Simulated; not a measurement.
# InHgK2Se4, a composed functional: a self-consistent calculation at fixed positions

Program: an electronic-structure code (development build), plane waves with its own PAW datasets. The cell is a known structure type with other elements put in, then strained and with its atoms displaced. It was generated, and needn't be a real material.

## Input

Lengths are in Å, energies in eV and positions fractional. Keys for the starting density, mixing and convergence are left out.

```yaml
crystal:
  lattice:
    - [-4.063099, 4.071064, 3.46544]
    - [4.038361, -4.082628, 3.450147]
    - [4.091596, 4.111126, -3.478866]
  atoms:
    - { symbol: In, position: [0.502968, 0.50382, 0.997484] }
    - { symbol: Hg, position: [0.008131, 0.0045, 0.003786] }
    - { symbol: K, position: [0.483796, 0.993673, 0.496564] }
    - { symbol: K, position: [0.990618, 0.484664, 0.492825] }
    - { symbol: Se, position: [0.556144, 0.556343, 0.636056] }
    - { symbol: Se, position: [0.420769, 0.088485, 0.998517] }
    - { symbol: Se, position: [0.908083, 0.8979, 0.33489] }
    - { symbol: Se, position: [0.084832, 0.439778, 0.991387] }
kpoints:
  mp_grid: { grid: [4, 4, 3], shift: [0.0, 0.0, 0.5] }
magnetization:
  spin_polarized: false
scf:
  occupations: { method: fermi_dirac }
  lower_state_search: "off"
hamiltonian:
  pseudopotentials: { kind: paw }
  xc: { exchange: { rpw86: 0.21, rpbe: 0.79 }, correlation: lyp }
total_charge: 1
basis:
  ecutwfc: 420
```

## Result

- Free energy: -44465.7877 eV per cell, -5558.2235 eV per atom (its zero depends on the PAW datasets)
- Energy extrapolated to zero smearing: -44465.6371 eV per cell
- Valence electrons: 114
- k-points at the start of the run: 26
- Spin: not polarised

Electrons near each atom are the smooth valence density's integral over a sphere (radii in Å: In 1.40, Hg 1.40, K 1.40, Se 1.40). The spheres may overlap, only waves up to 11 Å⁻¹ are summed, and the values aren't ionic charges.

| Atom | Electrons |
|---|---|
| In 1 | 11.51 |
| Hg 2 | 18.53 |
| K 3 | 7.82 |
| K 4 | 7.82 |
| Se 5 | 14.84 |
| Se 6 | 14.93 |
| Se 7 | 14.93 |
| Se 8 | 14.86 |

Long-wave Fourier components of the smooth valence density, as its integral over the cell times exp(-iG·r), in electrons:

| h k l | d, Å | Re | Im |
|---|---|---|---|
| 0 0 1 | 5.787 | 25.3 | -1.34 |
| 1 -1 0 | 5.747 | 26.1 | -2.52 |
| 0 1 -1 | 5.290 | 4.28 | 0.74 |
| 1 0 -1 | 5.286 | 5.37 | -0.99 |
| 1 0 0 | 5.273 | 4.72 | -2.28 |
| 0 1 0 | 5.249 | 3.34 | 0.05 |
| 1 -1 1 | 4.091 | 6.87 | -2.37 |
| 1 -1 -1 | 4.065 | 9.17 | 0.86 |
| 1 1 -1 | 3.458 | -13.4 | -0.59 |
| 0 1 -2 | 3.246 | 2.95 | -31.1 |
| 1 0 -2 | 3.239 | 2.65 | -34.8 |
| 1 0 1 | 3.230 | 9.87 | -33.7 |
| 2 -1 0 | 3.224 | 3.12 | 32.1 |
| 1 -2 1 | 3.224 | 8.75 | -31.2 |

This state isn't known to be the ground state.
